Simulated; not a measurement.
# Ba3P3Na3, r2SCAN: a self-consistent calculation at fixed positions

Program: an electronic-structure code (development build), plane waves with its own PAW datasets. The cell is strained, with displaced atoms. It was generated, and needn't be a real material.

## Input

Lengths are in Å, energies in eV and positions fractional. Keys for the starting density, mixing and convergence are left out.

```yaml
crystal:
  lattice:
    - [3.818494, 6.951489, -0.189112]
    - [-3.858367, 6.97451, 0.080561]
    - [-0.158815, -0.036909, 4.409617]
  atoms:
    - { symbol: Ba, position: [0.595287, 0.40665, 0.50537] }
    - { symbol: Ba, position: [0.408789, 0.008757, 0.516943] }
    - { symbol: Ba, position: [0.996825, 0.585841, 0.500033] }
    - { symbol: P, position: [0.328746, 0.335586, 0.004567] }
    - { symbol: P, position: [0.663115, 0.665933, 0.993629] }
    - { symbol: Na, position: [0.24185, 0.758146, 0.984802] }
    - { symbol: Na, position: [0.76414, 0.000991, 0.006523] }
    - { symbol: Na, position: [0.000475, 0.233837, 0.98484] }
    - { symbol: P, position: [0.005318, 0.992747, 0.506774] }
kpoints:
  mp_grid: { grid: [3, 3, 4], shift: [0.5, 0.5, 0.5] }
magnetization:
  spin_polarized: false
scf:
  occupations: { method: fermi_dirac }
  lower_state_search: "off"
hamiltonian:
  pseudopotentials: { kind: paw }
  xc: r2scan
basis:
  ecutwfc: 500
```

## Result

- Free energy: -24644.9825 eV per cell, -2738.3314 eV per atom (its zero depends on the PAW datasets)
- Energy extrapolated to zero smearing: -24644.9824 eV per cell
- Valence electrons: 72
- k-points at the start of the run: 18
- Spin: not polarised

Electrons near each atom are the smooth valence density's integral over a sphere (radii in Å: Ba 1.40, P 1.39, Na 1.40). The spheres may overlap, only waves up to 11 Å⁻¹ are summed, and the values aren't ionic charges.

| Atom | Electrons |
|---|---|
| Ba 1 | 7.41 |
| Ba 2 | 7.42 |
| Ba 3 | 7.42 |
| P 4 | 4.48 |
| P 5 | 4.48 |
| Na 6 | 8.39 |
| Na 7 | 8.36 |
| Na 8 | 8.36 |
| P 9 | 4.46 |

Long-wave Fourier components of the smooth valence density, as the integral over the cell of the density times exp(-iG·r), in electrons:

| h k l | d, Å | Re | Im |
|---|---|---|---|
| 1 1 0 | 6.962 | 4.11 | -0.12 |
| 0 1 0 | 6.732 | 4.02 | -0.52 |
| 1 0 0 | 6.694 | 4.23 | 0.00 |
| 0 0 1 | 4.401 | 8.82 | 2.12 |
| 1 2 0 | 3.982 | -3.18 | 3.81 |
| 2 1 0 | 3.958 | -3.22 | -3.07 |
| 1 -1 0 | 3.831 | -3.40 | 3.54 |
| 1 0 -1 | 3.802 | 4.67 | -0.43 |
| 0 1 1 | 3.779 | 5.85 | 0.61 |
| 1 1 -1 | 3.748 | 5.06 | -0.59 |
| 1 1 1 | 3.693 | 7.88 | 0.54 |
| 0 1 -1 | 3.595 | 6.14 | 0.05 |
| 1 0 1 | 3.564 | 6.88 | 0.05 |
| 2 2 0 | 3.481 | 2.00 | -0.22 |

This state isn't known to be the ground state.
